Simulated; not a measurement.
# Re2Li4O6, r2SCAN: a self-consistent calculation at fixed positions

Program: an electronic-structure code (development build), plane waves with its own PAW datasets. The cell matches entry 1529747 of the Crystallography Open Database, at 0.977 times its volume per atom.

## Input

Lengths are in Å, energies in eV and positions fractional. Keys for the starting density, mixing and convergence are left out.

```yaml
crystal:
  lattice:
    - [4.932556, 0.0, 0.0]
    - [-2.466278, 4.27172, 0.0]
    - [-2.466278, 1.423903, 4.89111]
  atoms:
    - { symbol: Re, position: [0.0, 0.0, 0.0] }
    - { symbol: Re, position: [0.5, 0.5, 0.5] }
    - { symbol: Li, position: [0.312, 0.688, 0.936] }
    - { symbol: Li, position: [0.812, 0.188, 0.436] }
    - { symbol: Li, position: [0.169, 0.831, 0.507] }
    - { symbol: Li, position: [0.669, 0.331, 0.007] }
    - { symbol: O, position: [0.8971, 0.7369, 0.7653] }
    - { symbol: O, position: [0.2631, 0.3949, 0.7653] }
    - { symbol: O, position: [0.6051, 0.1029, 0.7653] }
    - { symbol: O, position: [0.7631, 0.6029, 0.2653] }
    - { symbol: O, position: [0.1051, 0.2369, 0.2653] }
    - { symbol: O, position: [0.3971, 0.8949, 0.2653] }
kpoints:
  mp_grid: { grid: [5, 5, 4], shift: [0.0, 0.0, 0.5] }
magnetization:
  spin_polarized: false
scf:
  occupations: { method: fermi_dirac }
  lower_state_search: "off"
hamiltonian:
  pseudopotentials: { kind: paw }
  xc: r2scan
basis:
  ecutwfc: 500
```

## Result

- Free energy: -25998.7675 eV per cell, -2166.5640 eV per atom (its zero depends on the PAW datasets)
- Energy extrapolated to zero smearing: -25998.6655 eV per cell
- Valence electrons: 78
- k-points at the start of the run: 30
- Spin: not polarised

Electrons near each atom are the smooth valence density's integral over a sphere (radii in Å: Re 1.40, Li 1.40, O 0.95). The spheres may overlap, only waves up to 11 Å⁻¹ are summed, and the values aren't ionic charges.

| Atom | Electrons |
|---|---|
| Re 1 | 14.21 |
| Re 2 | 14.21 |
| Li 3 | 3.86 |
| Li 4 | 3.86 |
| Li 5 | 4.01 |
| Li 6 | 4.01 |
| O 7 | 5.82 |
| O 8 | 5.82 |
| O 9 | 5.82 |
| O 10 | 5.82 |
| O 11 | 5.82 |
| O 12 | 5.82 |

Long-wave Fourier components of the smooth valence density, as its integral over the cell times exp(-iG·r), in electrons:

| h k l | d, Å | Re | Im |
|---|---|---|---|
| 0 1 1 | 3.692 | 16.4 | -1.60 |
| 1 0 -1 | 3.692 | 16.4 | 1.60 |
| 1 -1 0 | 3.692 | 16.4 | -1.60 |
| 0 1 -1 | 2.783 | 11.5 | 0.85 |
| 1 0 1 | 2.783 | 11.5 | -0.85 |
| 1 -1 -2 | 2.783 | 11.5 | 0.85 |
| 1 1 0 | 2.466 | 8.25 | 0.00 |
| 2 -1 -1 | 2.466 | 8.25 | 0.00 |
| 1 -2 -1 | 2.466 | 8.25 | 0.00 |
| 0 0 2 | 2.446 | -4.16 | 6.68 |
| 1 1 1 | 2.202 | -17.4 | 1.68 |
| 1 1 -1 | 2.202 | 17.4 | 1.68 |
| 2 -1 0 | 2.202 | 17.4 | -1.68 |
| 2 -1 -2 | 2.202 | -17.4 | -1.68 |

This state isn't known to be the ground state.
